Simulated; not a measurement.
# Ag4Hg2S4, PBE: a self-consistent calculation at fixed positions

Program: an electronic-structure code (development build), plane waves with its own PAW datasets. The cell is a slab in vacuum. It was generated, and needn't be a real material.

## Input

Lengths are in Å, energies in eV and positions fractional. Keys for the starting density, mixing and convergence are left out.

```yaml
crystal:
  lattice:
    - [6.750486, 0.0, 0.0]
    - [-1.224394, 3.965006, 0.0]
    - [0.0, 0.0, 15.431659]
  atoms:
    - { symbol: Ag, position: [0.407299, 0.635954, 0.313041] }
    - { symbol: Ag, position: [0.103498, 0.414456, 0.038118] }
    - { symbol: Ag, position: [0.593354, 0.359181, 0.146257] }
    - { symbol: Ag, position: [0.910798, 0.641049, 0.430292] }
    - { symbol: Hg, position: [0.986826, 0.994847, 0.228369] }
    - { symbol: Hg, position: [0.493797, 0.98589, 0.498713] }
    - { symbol: S, position: [0.241689, 0.1813, 0.435219] }
    - { symbol: S, position: [0.253064, 0.797108, 0.160129] }
    - { symbol: S, position: [0.771397, 0.823962, 0.029064] }
    - { symbol: S, position: [0.72493, 0.213289, 0.308886] }
kpoints:
  mp_grid: { grid: [3, 5, 1], shift: [0.5, 0.0, 0.0] }
magnetization:
  spin_polarized: false
scf:
  occupations: { method: fermi_dirac }
  lower_state_search: "off"
hamiltonian:
  pseudopotentials: { kind: paw }
  xc: pbe
basis:
  ecutwfc: 420
```

## Result

- Free energy: -61594.3382 eV per cell, -6159.4338 eV per atom (its zero depends on the PAW datasets)
- Energy extrapolated to zero smearing: -61594.2337 eV per cell
- Valence electrons: 140
- k-points at the start of the run: 8
- Spin: not polarised

Electrons near each atom are the smooth valence density's integral over a sphere (radii in Å: Ag 1.40, Hg 1.40, S 1.32). The spheres may overlap, only waves up to 11 Å⁻¹ are summed, and the values aren't ionic charges.

| Atom | Electrons |
|---|---|
| Ag 1 | 17.87 |
| Ag 2 | 17.83 |
| Ag 3 | 17.83 |
| Ag 4 | 17.82 |
| Hg 5 | 18.52 |
| Hg 6 | 18.54 |
| S 7 | 5.25 |
| S 8 | 5.24 |
| S 9 | 4.98 |
| S 10 | 5.17 |

Long-wave Fourier components of the smooth valence density, as its integral over the cell times exp(-iG·r), in electrons:

| h k l | d, Å | Re | Im |
|---|---|---|---|
| 0 0 1 | 15.432 | -10.1 | -77.6 |
| 0 0 2 | 7.716 | 13.1 | -2.89 |
| 1 0 0 | 6.450 | -0.46 | -0.42 |
| 1 0 1 | 5.951 | 18.4 | -4.43 |
| 1 0 -1 | 5.951 | 16.5 | -1.31 |
| 0 0 3 | 5.144 | -13.3 | -16.8 |
| 1 0 2 | 4.949 | 3.98 | 1.27 |
| 1 0 -2 | 4.949 | 0.05 | -4.22 |
| 1 0 3 | 4.022 | 17.7 | -18.9 |
| 1 0 -3 | 4.022 | 11.8 | -5.66 |
| 0 1 0 | 3.965 | -6.01 | 5.31 |
| 1 -1 0 | 3.935 | -4.17 | -0.46 |
| 0 0 4 | 3.858 | 20.9 | 3.70 |
| 0 1 1 | 3.840 | -14.3 | -14.6 |

This state isn't known to be the ground state.
